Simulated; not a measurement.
# In2Li4Au2, r2SCAN: a self-consistent calculation at fixed positions

Program: an electronic-structure code (development build), plane waves with its own PAW datasets. The cell is a crystal's, with a point defect. It was generated, and needn't be a real material.

## Input

Lengths are in Å, energies in eV and positions fractional. Keys for the starting density, mixing and convergence are left out.

```yaml
crystal:
  lattice:
    - [-3.35389, -0.005972, 3.248004]
    - [3.277139, 0.012094, 3.171254]
    - [0.018065, 6.413776, 0.006122]
  atoms:
    - { symbol: In, position: [0.003166, 0.996425, 0.999227] }
    - { symbol: In, position: [0.504289, 0.500141, 0.495687] }
    - { symbol: Li, position: [0.995318, 0.49041, 0.254205] }
    - { symbol: Li, position: [0.512543, 0.991382, 0.74908] }
    - { symbol: Au, position: [0.980594, 0.518149, 0.751588] }
    - { symbol: Li, position: [0.501558, 0.997969, 0.257343] }
    - { symbol: Li, position: [0.999094, 0.990713, 0.50338] }
    - { symbol: Au, position: [0.492121, 0.493041, 0.00119] }
kpoints:
  mp_grid: { grid: [4, 4, 3], shift: [0.5, 0.5, 0.5] }
magnetization:
  spin_polarized: false
scf:
  occupations: { method: fermi_dirac }
  lower_state_search: "off"
hamiltonian:
  pseudopotentials: { kind: paw }
  xc: r2scan
basis:
  ecutwfc: 500
```

## Result

- Free energy: -38374.3800 eV per cell, -4796.7975 eV per atom (its zero depends on the PAW datasets)
- Energy extrapolated to zero smearing: -38374.3584 eV per cell
- Valence electrons: 76
- k-points at the start of the run: 24
- Spin: not polarised

Electrons near each atom are the smooth valence density's integral over a sphere (radii in Å: In 1.40, Li 1.40, Au 1.40). The spheres may overlap, only waves up to 11 Å⁻¹ are summed, and the values aren't ionic charges.

| Atom | Electrons |
|---|---|
| In 1 | 11.50 |
| In 2 | 11.51 |
| Li 3 | 2.77 |
| Li 4 | 2.78 |
| Au 5 | 17.94 |
| Li 6 | 2.82 |
| Li 7 | 2.69 |
| Au 8 | 17.83 |

Long-wave Fourier components of the smooth valence density, as its integral over the cell times exp(-iG·r), in electrons:

| h k l | d, Å | Re | Im |
|---|---|---|---|
| 0 0 1 | 6.414 | 14.4 | 14.0 |
| 1 0 0 | 4.666 | -0.14 | 1.47 |
| 0 1 0 | 4.558 | -25.8 | 1.46 |
| 1 0 -1 | 3.778 | 3.95 | -13.3 |
| 1 0 1 | 3.769 | 0.40 | 11.1 |
| 0 1 1 | 3.724 | 0.00 | -11.7 |
| 0 1 -1 | 3.706 | 3.58 | 10.6 |
| 1 -1 0 | 3.315 | 12.8 | -3.21 |
| 1 1 0 | 3.209 | 12.1 | 0.87 |
| 0 0 2 | 3.207 | 12.1 | 0.63 |
| 1 -1 -1 | 2.951 | 7.22 | 9.63 |
| 1 -1 1 | 2.938 | 12.3 | -9.56 |
| 1 1 1 | 2.872 | 9.36 | -8.52 |
| 1 1 -1 | 2.868 | 9.60 | 10.8 |

This state isn't known to be the ground state.
